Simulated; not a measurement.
# KSr2S6, PBE: a self-consistent calculation at fixed positions

Program: an electronic-structure code (development build), plane waves with its own PAW datasets. The cell is a known structure type with other elements put in, then strained and with its atoms displaced. It was generated, and needn't be a real material.

## Input

Lengths are in Å, energies in eV and positions fractional. Keys for the starting density, mixing and convergence are left out.

```yaml
crystal:
  lattice:
    - [0.014848, 5.649484, 0.024514]
    - [4.081689, 0.010851, -0.024732]
    - [2.114293, 2.782341, -10.983705]
  atoms:
    - { symbol: K, position: [0.062894, 0.971737, 0.978315] }
    - { symbol: Sr, position: [0.334011, 0.81719, 0.39298] }
    - { symbol: Sr, position: [0.716242, 0.221869, 0.631326] }
    - { symbol: S, position: [0.217516, 0.256468, 0.556537] }
    - { symbol: S, position: [0.864805, 0.749033, 0.432068] }
    - { symbol: S, position: [0.62308, 0.35714, 0.184913] }
    - { symbol: S, position: [0.172506, 0.485179, 0.229948] }
    - { symbol: S, position: [0.332063, 0.616373, 0.771038] }
    - { symbol: S, position: [0.827356, 0.575083, 0.807115] }
kpoints:
  mp_grid: { grid: [4, 5, 2], shift: [0.0, 0.5, 0.0] }
magnetization:
  spin_polarized: false
scf:
  occupations: { method: fermi_dirac }
  lower_state_search: "off"
hamiltonian:
  pseudopotentials: { kind: paw }
  xc: pbe
basis:
  ecutwfc: 420
```

## Result

- Free energy: -14043.3768 eV per cell, -1560.3752 eV per atom (its zero depends on the PAW datasets)
- Energy extrapolated to zero smearing: -14043.1766 eV per cell
- Valence electrons: 65
- k-points at the start of the run: 22
- Spin: not polarised

Electrons near each atom are the smooth valence density's integral over a sphere (radii in Å: K 1.40, Sr 1.40, S 1.32). The spheres may overlap, only waves up to 11 Å⁻¹ are summed, and the values aren't ionic charges.

| Atom | Electrons |
|---|---|
| K 1 | 7.82 |
| Sr 2 | 8.22 |
| Sr 3 | 8.11 |
| S 4 | 5.24 |
| S 5 | 5.19 |
| S 6 | 4.97 |
| S 7 | 4.98 |
| S 8 | 4.99 |
| S 9 | 5.03 |

Long-wave Fourier components of the smooth valence density, as its integral over the cell times exp(-iG·r), in electrons:

| h k l | d, Å | Re | Im |
|---|---|---|---|
| 0 0 1 | 10.983 | -9.95 | 1.93 |
| 0 0 2 | 5.491 | -1.10 | 2.06 |
| 1 0 0 | 5.483 | 4.10 | -3.77 |
| 1 0 1 | 5.460 | -0.73 | 2.13 |
| 1 0 -1 | 4.492 | 11.9 | -1.51 |
| 1 0 2 | 4.454 | 15.8 | 0.69 |
| 0 1 1 | 4.021 | 4.23 | 0.55 |
| 0 1 0 | 4.004 | -2.64 | 1.62 |
| 0 0 3 | 3.661 | 0.82 | -0.07 |
| 0 1 2 | 3.583 | -4.11 | 3.66 |
| 0 1 -1 | 3.547 | -2.62 | 0.79 |
| 1 0 -2 | 3.483 | 0.67 | -5.62 |
| 1 0 3 | 3.453 | 1.77 | 2.33 |
| 1 1 1 | 3.317 | 5.72 | 1.11 |

This state isn't known to be the ground state.
